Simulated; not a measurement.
# Cu4Tm2Ge4, PBE: a self-consistent calculation at fixed positions

Program: an electronic-structure code (development build), plane waves with its own PAW datasets. The cell matches entry 1533159 of the Crystallography Open Database, at 1.025 times its volume per atom.

## Input

Lengths are in Å, energies in eV and positions fractional. Keys for the starting density, mixing and convergence are left out.

```yaml
crystal:
  lattice:
    - [0.0, 0.0, 10.4132738]
    - [4.02432175, 0.0, 0.0]
    - [0.0, 4.02432175, 0.0]
  atoms:
    - { symbol: Cu, position: [0.3823, 0.0, 0.0], spin: 1.0 }
    - { symbol: Cu, position: [0.8823, 0.5, 0.5], spin: 1.0 }
    - { symbol: Cu, position: [0.1177, 0.5, 0.5], spin: 1.0 }
    - { symbol: Cu, position: [0.6177, 0.0, 0.0], spin: 1.0 }
    - { symbol: Tm, position: [0.0, 0.0, 0.0], spin: 2.0 }
    - { symbol: Tm, position: [0.5, 0.5, 0.5], spin: 2.0 }
    - { symbol: Ge, position: [0.25, 0.0, 0.5], spin: 0.0 }
    - { symbol: Ge, position: [0.75, 0.5, 0.0], spin: 0.0 }
    - { symbol: Ge, position: [0.25, 0.5, 0.0], spin: 0.0 }
    - { symbol: Ge, position: [0.75, 0.0, 0.5], spin: 0.0 }
kpoints:
  mp_grid: { grid: [2, 5, 5], shift: [0.5, 0.0, 0.0] }
magnetization:
  spin_polarized: true
scf:
  occupations: { method: gaussian, width: 0.1471 }
hamiltonian:
  pseudopotentials: { kind: paw }
  xc: pbe
basis:
  ecutwfc: 420
```

## Result

- Free energy: -69506.6626 eV per cell, -6950.6663 eV per atom (its zero depends on the PAW datasets)
- Energy extrapolated to zero smearing: -69506.5489 eV per cell
- Valence electrons: 178
- k-points at the start of the run: 25 (the crystal's symmetry wasn't imposed)
- Spin: collinear
- Total spin moment of the cell: about 0.0 μB

Electrons near each atom are the smooth valence density's integral over a sphere (radii in Å: Cu 1.40, Tm 1.40, Ge 1.40). The spheres may overlap, only waves up to 11 Å⁻¹ are summed, and the values aren't ionic charges. The spin moments are the program's own, from other spheres that don't overlap.

| Atom | Electrons | Spin moment, μB |
|---|---|---|
| Cu 1 | 18.89 | 0.00 |
| Cu 2 | 18.89 | 0.00 |
| Cu 3 | 18.89 | 0.00 |
| Cu 4 | 18.89 | 0.00 |
| Tm 5 | 20.78 | -1.38 |
| Tm 6 | 20.78 | 1.38 |
| Ge 7 | 13.15 | 0.00 |
| Ge 8 | 13.15 | 0.00 |
| Ge 9 | 13.15 | 0.00 |
| Ge 10 | 13.15 | 0.00 |

Long-wave Fourier components of the smooth valence density, as its integral over the cell times exp(-iG·r), in electrons:

| h k l | d, Å | Re | Im |
|---|---|---|---|
| 2 0 0 | 5.207 | -2.52 | 0.00 |
| 1 0 1 | 3.754 | -11.8 | 0.00 |
| 1 0 -1 | 3.754 | -11.8 | 0.00 |
| 1 1 0 | 3.754 | -11.8 | 0.00 |
| 1 -1 0 | 3.754 | -11.8 | 0.00 |
| 0 1 1 | 2.846 | 49.6 | 0.00 |
| 0 1 -1 | 2.846 | 49.6 | 0.00 |
| 3 0 1 | 2.628 | 61.9 | 0.00 |
| 3 0 -1 | 2.628 | 61.9 | 0.00 |
| 3 1 0 | 2.628 | 61.9 | 0.00 |
| 3 -1 0 | 2.628 | 61.9 | 0.00 |
| 4 0 0 | 2.603 | 10.8 | 0.00 |
| 2 1 1 | 2.497 | 67.2 | 0.00 |
| 2 1 -1 | 2.497 | 67.2 | 0.00 |

This state isn't known to be the ground state. An open f shell has many self-consistent states, and a run often ends in a higher one.
